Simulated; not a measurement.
# V2Nb2O8, r2SCAN +U: a self-consistent calculation at fixed positions

Program: an electronic-structure code (development build), plane waves with its own PAW datasets. The cell is a known structure type with other elements put in, at an estimated volume. It was generated, and needn't be a real material.

## Input

Lengths are in Å, energies in eV and positions fractional. Keys for the starting density, mixing and convergence are left out.

```yaml
crystal:
  lattice:
    - [0.0, 3.77900122, 0.0]
    - [6.11303137, -1.88950111, 0.0]
    - [1.98478679, 0.0, -6.25685336]
  atoms:
    - { symbol: V, position: [0.1947, 0.3894, 0.1998] }
    - { symbol: V, position: [0.8053, 0.6106, 0.8002] }
    - { symbol: Nb, position: [0.1026, 0.2052, 0.7678] }
    - { symbol: Nb, position: [0.8974, 0.7948, 0.2322] }
    - { symbol: O, position: [0.263, 0.526, 0.857] }
    - { symbol: O, position: [0.737, 0.474, 0.143] }
    - { symbol: O, position: [0.36, 0.72, 0.202] }
    - { symbol: O, position: [0.64, 0.28, 0.798] }
    - { symbol: O, position: [0.059, 0.118, 0.133] }
    - { symbol: O, position: [0.941, 0.882, 0.867] }
    - { symbol: O, position: [0.137, 0.274, 0.488] }
    - { symbol: O, position: [0.863, 0.726, 0.512] }
kpoints:
  mp_grid: { grid: [5, 3, 3], shift: [0.0, 0.5, 0.0] }
magnetization:
  spin_polarized: false
scf:
  occupations: { method: fermi_dirac }
  lower_state_search: "off"
hamiltonian:
  pseudopotentials: { kind: paw }
  xc: r2scan
  hubbard:
    projectors: all-electron-ortho-atomic
    sites: [{ species: V, l: d, u_eff: 3.44 }]
basis:
  ecutwfc: 500
```

## Result

- Free energy: -19514.4849 eV per cell, -1626.2071 eV per atom (its zero depends on the PAW datasets)
- Energy extrapolated to zero smearing: -19514.4716 eV per cell
- Valence electrons: 100
- k-points at the start of the run: 23
- Spin: not polarised

Electrons near each atom are the smooth valence density's integral over a sphere (radii in Å: V 1.40, Nb 1.40, O 0.95). The spheres may overlap, only waves up to 11 Å⁻¹ are summed, and the values aren't ionic charges.

| Atom | Electrons |
|---|---|
| V 1 | 13.30 |
| V 2 | 13.30 |
| Nb 3 | 12.34 |
| Nb 4 | 12.34 |
| O 5 | 5.83 |
| O 6 | 5.83 |
| O 7 | 5.88 |
| O 8 | 5.88 |
| O 9 | 5.88 |
| O 10 | 5.88 |
| O 11 | 5.92 |
| O 12 | 5.92 |

Eigenvalues of the Hubbard occupation matrices (for one spin):

- V 1 3d: 0.11 0.12 0.22 0.25 0.91
- V 2 3d: 0.11 0.12 0.22 0.25 0.91

Long-wave Fourier components of the smooth valence density, as the integral over the cell of the density times exp(-iG·r), in electrons:

| h k l | d, Å | Re | Im |
|---|---|---|---|
| 0 0 1 | 6.257 | 16.2 | 0.00 |
| 0 1 0 | 5.827 | -18.0 | 0.00 |
| 0 1 1 | 5.103 | 3.54 | 0.00 |
| 0 1 -1 | 3.738 | -10.6 | 0.00 |
| 1 0 0 | 3.595 | 27.2 | 0.00 |
| 1 -1 0 | 3.595 | 27.2 | 0.00 |
| 1 -1 -1 | 3.251 | -8.88 | 0.00 |
| 1 0 1 | 3.251 | -8.88 | 0.00 |
| 0 1 2 | 3.187 | 3.49 | 0.00 |
| 0 0 2 | 3.128 | -28.5 | 0.00 |
| 0 2 1 | 3.013 | 26.8 | 0.00 |
| 1 0 -1 | 2.998 | 9.69 | 0.00 |
| 1 -1 1 | 2.998 | 9.69 | 0.00 |
| 0 2 0 | 2.913 | -15.4 | 0.00 |

A later search on this cell and these settings reached a state 1.9 meV per atom lower, so the state above isn't the ground state.
